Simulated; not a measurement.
# Cd2Ni2, HSE06: a self-consistent calculation at fixed positions

Program: an electronic-structure code (development build), plane waves with its own PAW datasets. The cell is a known structure type with other elements put in, then strained and with its atoms displaced. It was generated, and needn't be a real material.

## Input

Lengths are in Å, energies in eV and positions fractional. Keys for the starting density, mixing and convergence are left out.

```yaml
crystal:
  lattice:
    - [4.290639, 0.006785, 0.012841]
    - [-2.139443, 3.720465, -0.004306]
    - [0.016058, 0.003053, 5.344309]
  atoms:
    - { symbol: Cd, position: [0.357216, 0.663968, 0.224573] }
    - { symbol: Cd, position: [0.643396, 0.301348, 0.730008] }
    - { symbol: Ni, position: [0.013769, 0.007197, 0.991386] }
    - { symbol: Ni, position: [0.093102, 0.04999, 0.557045] }
kpoints:
  mp_grid: { grid: [3, 3, 2], shift: [0, 0, 0] }
magnetization:
  spin_polarized: false
scf:
  occupations: { method: gaussian, width: 0.104 }
hamiltonian:
  pseudopotentials: { kind: paw }
  xc: hse06
basis:
  ecutwfc: 420
```

## Result

The hybrid ran on the mesh above. Its free energy and density were then corrected to a 5×5×4 mesh, by adding the change that a PBE run showed between the two meshes.

- Free energy: -28189.0392 eV per cell, -7047.2598 eV per atom (its zero depends on the PAW datasets)
- Valence electrons: 76
- k-points at the start of the run: 10
- Spin: not polarised

Electrons near each atom are the smooth valence density's integral over a sphere (radii in Å: Cd 1.40, Ni 1.38). The spheres may overlap, only waves up to 11 Å⁻¹ are summed, and the values aren't ionic charges.

| Atom | Electrons |
|---|---|
| Cd 1 | 18.61 |
| Cd 2 | 18.76 |
| Ni 3 | 17.42 |
| Ni 4 | 17.56 |

Long-wave Fourier components of the smooth valence density, as its integral over the cell times exp(-iG·r), in electrons:

| h k l | d, Å | Re | Im |
|---|---|---|---|
| 0 0 1 | 5.344 | 1.61 | 6.74 |
| 0 1 0 | 3.724 | 16.5 | -6.73 |
| 1 0 0 | 3.723 | 8.39 | -9.57 |
| 1 -1 0 | 3.713 | 15.7 | -3.11 |
| 1 0 1 | 3.063 | -15.6 | 7.73 |
| 0 1 1 | 3.057 | 26.8 | 14.9 |
| 1 -1 1 | 3.056 | 26.7 | 9.13 |
| 0 1 -1 | 3.054 | -24.9 | -1.16 |
| 1 0 -1 | 3.046 | 20.9 | -1.84 |
| 1 -1 -1 | 3.042 | -23.6 | 3.60 |
| 0 0 2 | 2.672 | -1.31 | -14.1 |
| 1 0 2 | 2.177 | 25.9 | -7.20 |
| 1 -1 2 | 2.174 | 27.1 | -6.97 |
| 0 1 2 | 2.172 | 25.4 | -5.47 |

This state isn't known to be the ground state.
